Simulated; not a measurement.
# Pt2Tl4, r2SCAN: a self-consistent calculation at fixed positions

Program: an electronic-structure code (development build), plane waves with its own PAW datasets. The cell is strained, with displaced atoms. It was generated, and needn't be a real material.

## Input

Lengths are in Å, energies in eV and positions fractional. Keys for the starting density, mixing and convergence are left out.

```yaml
crystal:
  lattice:
    - [0.054018, 0.076557, 5.653395]
    - [3.393937, -3.454471, 2.812883]
    - [3.343962, 3.458515, -2.746663]
  atoms:
    - { symbol: Pt, position: [0.251091, 0.998402, 0.991378] }
    - { symbol: Pt, position: [0.7581, 0.992934, 0.985236] }
    - { symbol: Tl, position: [0.652571, 0.527817, 0.828373] }
    - { symbol: Tl, position: [0.141944, 0.172282, 0.491507] }
    - { symbol: Tl, position: [0.34965, 0.490892, 0.185577] }
    - { symbol: Tl, position: [0.848401, 0.813777, 0.485959] }
kpoints:
  mp_grid: { grid: [4, 4, 4], shift: [0.0, 0.5, 0.0] }
magnetization:
  spin_polarized: false
scf:
  occupations: { method: cold, width: 0.0446 }
  lower_state_search: "off"
hamiltonian:
  pseudopotentials: { kind: paw }
  xc: r2scan
basis:
  ecutwfc: 500
```

## Result

- Free energy: -70908.3990 eV per cell, -11818.0665 eV per atom (its zero depends on the PAW datasets)
- Energy extrapolated to zero smearing: -70908.3994 eV per cell
- Valence electrons: 88
- k-points at the start of the run: 32
- Spin: not polarised

Electrons near each atom are the smooth valence density's integral over a sphere (radii in Å: Pt 1.40, Tl 1.40). The spheres may overlap, only waves up to 11 Å⁻¹ are summed, and the values aren't ionic charges.

| Atom | Electrons |
|---|---|
| Pt 1 | 16.99 |
| Pt 2 | 16.99 |
| Tl 3 | 11.34 |
| Tl 4 | 11.33 |
| Tl 5 | 11.31 |
| Tl 6 | 11.33 |

Long-wave Fourier components of the smooth valence density, as its integral over the cell times exp(-iG·r), in electrons:

| h k l | d, Å | Re | Im |
|---|---|---|---|
| 0 0 1 | 4.852 | 18.2 | 0.39 |
| 0 1 0 | 4.848 | 18.3 | 2.33 |
| 1 0 0 | 4.453 | 1.08 | 0.41 |
| 1 1 0 | 4.371 | 0.56 | -1.22 |
| 1 1 -1 | 4.337 | -1.85 | 0.21 |
| 1 0 -1 | 4.289 | -1.36 | 0.67 |
| 0 1 -1 | 3.494 | 12.4 | -0.86 |
| 0 1 1 | 3.369 | 9.37 | 2.55 |
| 2 1 -1 | 2.825 | 5.17 | 2.20 |
| 1 0 1 | 2.758 | -19.7 | -0.11 |
| 1 -1 0 | 2.736 | 21.3 | 0.21 |
| 1 1 1 | 2.707 | 17.7 | -0.52 |
| 1 2 -1 | 2.701 | 20.5 | -0.08 |
| 1 1 -2 | 2.683 | -16.4 | -0.04 |

This state isn't known to be the ground state.
